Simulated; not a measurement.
# LaB2, PBE0: a self-consistent calculation at fixed positions

Program: an electronic-structure code (development build), plane waves with its own PAW datasets. The cell is a known structure type with other elements put in, then strained and with its atoms displaced. It was generated, and needn't be a real material.

## Input

Lengths are in Å, energies in eV and positions fractional. Keys for the starting density, mixing and convergence are left out.

```yaml
crystal:
  lattice:
    - [3.62873, 0.047472, -0.028923]
    - [-1.773252, 3.054016, 0.035533]
    - [-0.039065, 0.032862, 4.716107]
  atoms:
    - { symbol: La, position: [0.980743, 0.974789, 0.995613] }
    - { symbol: B, position: [0.342564, 0.701982, 0.412849] }
    - { symbol: B, position: [0.666451, 0.35501, 0.603443] }
kpoints:
  mp_grid: { grid: [4, 4, 2], shift: [0, 0, 0] }
magnetization:
  spin_polarized: false
scf:
  occupations: { method: fermi_dirac, width: 0.1475 }
hamiltonian:
  pseudopotentials: { kind: paw }
  xc: pbe0
basis:
  ecutwfc: 420
```

## Result

The hybrid ran on the mesh above. Its free energy and density were then corrected to a 6×6×4 mesh, by adding the change that a PBE run showed between the two meshes.

- Free energy: -6563.6058 eV per cell, -2187.8686 eV per atom (its zero depends on the PAW datasets)
- Valence electrons: 17
- k-points at the start of the run: 20
- Spin: not polarised

Electrons near each atom are the smooth valence density's integral over a sphere (radii in Å: La 1.40, B 1.15). The spheres may overlap, only waves up to 11 Å⁻¹ are summed, and the values aren't ionic charges.

| Atom | Electrons |
|---|---|
| La 1 | 8.24 |
| B 2 | 2.36 |
| B 3 | 2.40 |

Long-wave Fourier components of the smooth valence density, as its integral over the cell times exp(-iG·r), in electrons:

| h k l | d, Å | Re | Im |
|---|---|---|---|
| 0 0 1 | 4.715 | 3.33 | 0.39 |
| 1 0 0 | 3.162 | 2.77 | 0.58 |
| 1 -1 0 | 3.089 | 2.74 | -0.39 |
| 0 1 0 | 3.077 | 2.81 | 0.89 |
| 1 0 -1 | 2.635 | 5.01 | 0.32 |
| 1 0 1 | 2.618 | 2.78 | 0.46 |
| 1 -1 -1 | 2.609 | 2.76 | -0.23 |
| 0 1 1 | 2.594 | 4.66 | 0.12 |
| 0 1 -1 | 2.560 | 2.52 | 0.43 |
| 1 -1 1 | 2.559 | 4.65 | 0.16 |
| 0 0 2 | 2.358 | 2.62 | 0.09 |
| 1 0 -2 | 1.897 | 0.77 | 0.06 |
| 1 -1 -2 | 1.894 | 1.55 | 0.01 |
| 0 1 2 | 1.884 | 0.77 | 0.40 |

This state isn't known to be the ground state.
